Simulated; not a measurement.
# Li, r2SCAN: a self-consistent calculation at fixed positions

Program: an electronic-structure code (development build), plane waves with its own PAW datasets. The system is an isolated atom, molecule or cluster in a periodic box.

## Input

Lengths are in Å, energies in eV and positions fractional. Keys for the starting density, mixing and convergence are left out.

```yaml
crystal:
  lattice:
    - [10.173721, 0.0, 0.0]
    - [0.0, 11.995472, 0.0]
    - [0.0, 0.0, 9.359532]
  atoms:
    - { symbol: Li, position: [0.426387, 0.227098, 0.604615] }
kpoints:
  mp_grid: { grid: [1, 1, 1], shift: [0.0, 0.0, 0.0] }
magnetization:
  spin_polarized: false
scf:
  occupations: { method: fermi_dirac, width: 0.0259 }
  lower_state_search: "off"
hamiltonian:
  pseudopotentials: { kind: paw }
  xc: r2scan
basis:
  ecutwfc: 500
```

## Result

- Free energy: -203.2328 eV per cell, -203.2328 eV per atom (its zero depends on the PAW datasets)
- Energy extrapolated to zero smearing: -203.2148 eV per cell
- Valence electrons: 3
- k-points at the start of the run: 1
- Spin: not polarised

Electrons near each atom are the smooth valence density's integral over a sphere (radii in Å: Li 1.40). The spheres may overlap, only waves up to 11 Å⁻¹ are summed, and the values aren't ionic charges.

| Atom | Electrons |
|---|---|
| Li 1 | 2.18 |

Long-wave Fourier components of the smooth valence density, as its integral over the cell times exp(-iG·r), in electrons:

| h k l | d, Å | Re | Im |
|---|---|---|---|
| 0 1 0 | 11.995 | 0.40 | -2.74 |
| 1 0 0 | 10.174 | -2.40 | -1.20 |
| 0 0 1 | 9.360 | -2.08 | 1.60 |
| 1 1 0 | 7.759 | -1.43 | 2.07 |
| 1 -1 0 | 7.759 | 0.79 | -2.39 |
| 0 1 1 | 7.379 | 1.21 | 2.15 |
| 0 1 -1 | 7.379 | -1.77 | 1.72 |
| 1 0 1 | 6.888 | 2.37 | -0.47 |
| 1 0 -1 | 6.888 | 1.05 | 2.18 |
| 0 2 0 | 5.998 | -2.23 | -0.66 |
| 1 1 1 | 5.973 | -0.12 | -2.30 |
| 1 1 -1 | 5.973 | 2.20 | -0.70 |
| 1 -1 1 | 5.973 | 0.77 | 2.18 |
| 1 -1 -1 | 5.973 | -1.91 | 1.29 |

This state isn't known to be the ground state.
